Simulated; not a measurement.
# RhCd3N, a composed functional: a self-consistent calculation at fixed positions

Program: an electronic-structure code (development build), plane waves with its own PAW datasets. The cell is a known structure type with other elements put in, then strained and with its atoms displaced. It was generated, and needn't be a real material.

## Input

Lengths are in Å, energies in eV and positions fractional. Keys for the starting density, mixing and convergence are left out.

```yaml
crystal:
  lattice:
    - [4.714937, 0.01064, 0.137065]
    - [0.01064, 4.398717, -0.018669]
    - [0.137065, -0.018669, 4.435155]
  atoms:
    - { symbol: Rh, position: [0.011556, 0.968398, 0.042802] }
    - { symbol: Cd, position: [0.982574, 0.488448, 0.524795] }
    - { symbol: Cd, position: [0.504905, 0.016769, 0.521317] }
    - { symbol: Cd, position: [0.47485, 0.492354, 0.987942] }
    - { symbol: "N", position: [0.481643, 0.508216, 0.494407] }
kpoints:
  mp_grid: { grid: [4, 4, 4], shift: [0.0, 0.5, 0.5] }
magnetization:
  spin_polarized: false
scf:
  occupations: { method: fermi_dirac }
  lower_state_search: "off"
hamiltonian:
  pseudopotentials: { kind: paw }
  xc: { exchange: r2scan, correlation: pbesol }
basis:
  ecutwfc: 500
```

## Result

- Free energy: -31637.2826 eV per cell, -6327.4565 eV per atom (its zero depends on the PAW datasets)
- Energy extrapolated to zero smearing: -31637.2532 eV per cell
- Valence electrons: 82
- k-points at the start of the run: 32
- Spin: not polarised

Electrons near each atom are the smooth valence density's integral over a sphere (radii in Å: Rh 1.40, Cd 1.40, N 1.02). The spheres may overlap, only waves up to 11 Å⁻¹ are summed, and the values aren't ionic charges.

| Atom | Electrons |
|---|---|
| Rh 1 | 16.00 |
| Cd 2 | 18.68 |
| Cd 3 | 18.79 |
| Cd 4 | 18.78 |
| N 5 | 4.81 |

Long-wave Fourier components of the smooth valence density, as its integral over the cell times exp(-iG·r), in electrons:

| h k l | d, Å | Re | Im |
|---|---|---|---|
| 1 0 0 | 4.708 | -6.85 | -1.81 |
| 0 0 1 | 4.429 | -7.10 | 2.17 |
| 0 1 0 | 4.399 | -7.19 | -0.76 |
| 1 0 1 | 3.327 | 0.55 | -8.38 |
| 1 1 0 | 3.222 | 0.94 | 3.91 |
| 1 -1 0 | 3.206 | 0.45 | -2.46 |
| 0 1 -1 | 3.135 | -0.66 | 7.83 |
| 1 0 -1 | 3.134 | 1.11 | -0.90 |
| 0 1 1 | 3.108 | 1.30 | -0.41 |
| 1 -1 1 | 2.657 | 41.8 | -5.50 |
| 1 1 1 | 2.650 | 42.3 | -1.22 |
| 1 1 -1 | 2.564 | 40.7 | 8.97 |
| 1 -1 -1 | 2.541 | 41.4 | 4.72 |
| 2 0 0 | 2.354 | 43.3 | 4.57 |

This state isn't known to be the ground state.
